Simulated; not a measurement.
# Al2P2F8, r2SCAN: a self-consistent calculation at fixed positions

Program: an electronic-structure code (development build), plane waves with its own PAW datasets. The cell is a known structure type with other elements put in, at an estimated volume. It was generated, and needn't be a real material.

## Input

Lengths are in Å, energies in eV and positions fractional. Keys for the starting density, mixing and convergence are left out.

```yaml
crystal:
  lattice:
    - [2.731996, 4.731955, 0.0]
    - [-2.731996, 4.731955, 0.0]
    - [0.0, 0.0, 8.943836]
  atoms:
    - { symbol: Al, position: [0.33333, 0.33334, 0.0625] }
    - { symbol: Al, position: [0.66666, 0.66667, 0.5625] }
    - { symbol: P, position: [0.33333, 0.33334, 0.4365] }
    - { symbol: P, position: [0.66666, 0.66667, 0.9365] }
    - { symbol: F, position: [0.33333, 0.33334, 0.2616] }
    - { symbol: F, position: [0.66666, 0.66667, 0.7616] }
    - { symbol: F, position: [0.5109, 0.9782, 0.9954] }
    - { symbol: F, position: [0.0218, 0.4891, 0.4954] }
    - { symbol: F, position: [0.5109, 0.5109, 0.9954] }
    - { symbol: F, position: [0.4891, 0.0218, 0.4954] }
    - { symbol: F, position: [0.9782, 0.5109, 0.9954] }
    - { symbol: F, position: [0.4891, 0.4891, 0.4954] }
kpoints:
  mp_grid: { grid: [4, 4, 2], shift: [0.0, 0.0, 0.0] }
magnetization:
  spin_polarized: false
scf:
  occupations: { method: gaussian, width: 0.2187 }
  lower_state_search: "off"
hamiltonian:
  pseudopotentials: { kind: paw }
  xc: r2scan
basis:
  ecutwfc: 500
```

## Result

- Free energy: -9055.4897 eV per cell, -754.6241 eV per atom (its zero depends on the PAW datasets)
- Energy extrapolated to zero smearing: -9055.4212 eV per cell
- Valence electrons: 72
- k-points at the start of the run: 8
- Spin: not polarised

Electrons near each atom are the smooth valence density's integral over a sphere (radii in Å: Al 1.40, P 1.39, F 0.96). The spheres may overlap, only waves up to 11 Å⁻¹ are summed, and the values aren't ionic charges.

| Atom | Electrons |
|---|---|
| Al 1 | 3.82 |
| Al 2 | 3.82 |
| P 3 | 9.69 |
| P 4 | 9.69 |
| F 5 | 6.96 |
| F 6 | 6.96 |
| F 7 | 6.95 |
| F 8 | 6.95 |
| F 9 | 6.95 |
| F 10 | 6.95 |
| F 11 | 6.95 |
| F 12 | 6.95 |

Long-wave Fourier components of the smooth valence density, as its integral over the cell times exp(-iG·r), in electrons:

| h k l | d, Å | Re | Im |
|---|---|---|---|
| 0 1 0 | 4.732 | -23.0 | 0.00 |
| 1 0 0 | 4.732 | -23.0 | 0.00 |
| 1 1 0 | 4.732 | -23.0 | 0.00 |
| 0 0 2 | 4.472 | 30.3 | 6.25 |
| 0 1 1 | 4.183 | -13.1 | 6.55 |
| 0 1 -1 | 4.183 | 13.1 | 6.55 |
| 1 0 1 | 4.183 | -13.1 | 6.55 |
| 1 0 -1 | 4.183 | 13.1 | 6.55 |
| 1 1 1 | 4.183 | 13.1 | -6.55 |
| 1 1 -1 | 4.183 | -13.1 | -6.55 |
| 0 1 2 | 3.250 | -7.40 | -2.37 |
| 0 1 -2 | 3.250 | -7.40 | 2.37 |
| 1 0 2 | 3.250 | -7.40 | -2.37 |
| 1 0 -2 | 3.250 | -7.40 | 2.37 |

This state isn't known to be the ground state.
